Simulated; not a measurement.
# NaBr6YRb2, a composed functional: a self-consistent calculation at fixed positions

Program: an electronic-structure code (development build), plane waves with its own PAW datasets. The cell is a slab in vacuum. It was generated, and needn't be a real material.

## Input

Lengths are in Å, energies in eV and positions fractional. Keys for the starting density, mixing and convergence are left out.

```yaml
crystal:
  lattice:
    - [7.995402, 0.0, 0.0]
    - [3.913657, 6.897584, 0.0]
    - [0.0, 0.0, 13.85496]
  atoms:
    - { symbol: Na, position: [0.794816, 0.805126, 0.42411] }
    - { symbol: Br, position: [0.280882, 0.294535, 0.052752] }
    - { symbol: Br, position: [0.976121, 0.434507, 0.292469] }
    - { symbol: Br, position: [0.9363, 0.994935, 0.281453] }
    - { symbol: Br, position: [0.282995, 0.815863, 0.053527] }
    - { symbol: Br, position: [0.448987, 0.957224, 0.299829] }
    - { symbol: Br, position: [0.798879, 0.321356, 0.069307] }
    - { symbol: "Y", position: [0.12148, 0.107469, 0.170272] }
    - { symbol: Rb, position: [0.425276, 0.512655, 0.290271] }
    - { symbol: Rb, position: [0.781262, 0.772848, 0.046032] }
kpoints:
  mp_grid: { grid: [3, 3, 1], shift: [0.5, 0.0, 0.0] }
magnetization:
  spin_polarized: false
scf:
  occupations: { method: methfessel_paxton, width: 0.2591 }
  lower_state_search: "off"
hamiltonian:
  pseudopotentials: { kind: paw }
  xc: { exchange: rpbe, correlation: lda }
basis:
  ecutwfc: 420
```

## Result

- Free energy: -29025.8005 eV per cell, -2902.5801 eV per atom (its zero depends on the PAW datasets)
- Energy extrapolated to zero smearing: -29025.8005 eV per cell
- Valence electrons: 80
- k-points at the start of the run: 5
- Spin: not polarised

Electrons near each atom are the smooth valence density's integral over a sphere (radii in Å: Na 1.40, Br 1.40, Y 1.40, Rb 1.40). The spheres may overlap, only waves up to 11 Å⁻¹ are summed, and the values aren't ionic charges.

| Atom | Electrons |
|---|---|
| Na 1 | 8.11 |
| Br 2 | 6.11 |
| Br 3 | 6.14 |
| Br 4 | 6.20 |
| Br 5 | 6.17 |
| Br 6 | 6.14 |
| Br 7 | 6.16 |
| Y 8 | 8.91 |
| Rb 9 | 7.42 |
| Rb 10 | 7.42 |

Long-wave Fourier components of the smooth valence density, as its integral over the cell times exp(-iG·r), in electrons:

| h k l | d, Å | Re | Im |
|---|---|---|---|
| 0 0 1 | 13.855 | 17.4 | -50.9 |
| 1 0 0 | 6.954 | 8.94 | 0.43 |
| 0 0 2 | 6.928 | -2.84 | -4.41 |
| 0 1 0 | 6.898 | 7.95 | 3.14 |
| 1 1 0 | 6.881 | -6.27 | -8.13 |
| 1 0 1 | 6.215 | -0.44 | -14.5 |
| 1 0 -1 | 6.215 | 5.23 | -1.73 |
| 0 1 1 | 6.175 | -1.15 | -13.4 |
| 0 1 -1 | 6.175 | 1.95 | -1.97 |
| 1 1 1 | 6.163 | -4.23 | -9.29 |
| 1 1 -1 | 6.163 | 11.2 | -9.72 |
| 1 0 2 | 4.908 | -9.61 | 3.98 |
| 1 0 -2 | 4.908 | 7.18 | 13.4 |
| 0 1 2 | 4.888 | -11.3 | 5.95 |

This state isn't known to be the ground state.
